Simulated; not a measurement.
# O, r2SCAN: a self-consistent calculation at fixed positions

Program: an electronic-structure code (development build), plane waves with its own PAW datasets. The cell is a known structure type with other elements put in, at an estimated volume. It was generated, and needn't be a real material.

## Input

Lengths are in Å, energies in eV and positions fractional. Keys for the starting density, mixing and convergence are left out.

```yaml
crystal:
  lattice:
    - [-1.241317, 1.241317, 1.241317]
    - [1.241317, -1.241317, 1.241317]
    - [1.241317, 1.241317, -1.241317]
  atoms:
    - { symbol: O, position: [0.0, 0.0, 0.0] }
kpoints:
  mp_grid: { grid: [10, 10, 10], shift: [0.0, 0.0, 0.0] }
magnetization:
  spin_polarized: false
scf:
  occupations: { method: fermi_dirac }
  lower_state_search: "off"
hamiltonian:
  pseudopotentials: { kind: paw }
  xc: r2scan
basis:
  ecutwfc: 500
```

## Result

- Free energy: -563.1272 eV per cell, -563.1272 eV per atom (its zero depends on the PAW datasets)
- Energy extrapolated to zero smearing: -563.1062 eV per cell
- Valence electrons: 6
- k-points at the start of the run: 47
- Spin: not polarised

Electrons near each atom are the smooth valence density's integral over a sphere (radii in Å: O 0.95). The spheres may overlap, only waves up to 11 Å⁻¹ are summed, and the values aren't ionic charges.

| Atom | Electrons |
|---|---|
| O 1 | 5.14 |

Long-wave Fourier components of the smooth valence density, as its integral over the cell times exp(-iG·r), in electrons:

| h k l | d, Å | Re | Im |
|---|---|---|---|
| 0 0 1 | 1.756 | 2.34 | 0.00 |
| 0 1 0 | 1.756 | 2.34 | 0.00 |
| 0 1 -1 | 1.756 | 2.34 | 0.00 |
| 1 0 0 | 1.756 | 2.34 | 0.00 |
| 1 0 -1 | 1.756 | 2.34 | 0.00 |
| 1 -1 0 | 1.756 | 2.34 | 0.00 |
| 1 1 -1 | 1.241 | 1.07 | 0.00 |
| 1 -1 1 | 1.241 | 1.07 | 0.00 |
| 1 -1 -1 | 1.241 | 1.07 | 0.00 |
| 0 1 1 | 1.014 | 0.55 | 0.00 |
| 0 1 -2 | 1.014 | 0.55 | 0.00 |
| 0 2 -1 | 1.014 | 0.55 | 0.00 |
| 1 0 1 | 1.014 | 0.55 | 0.00 |
| 1 0 -2 | 1.014 | 0.55 | 0.00 |

This state isn't known to be the ground state.
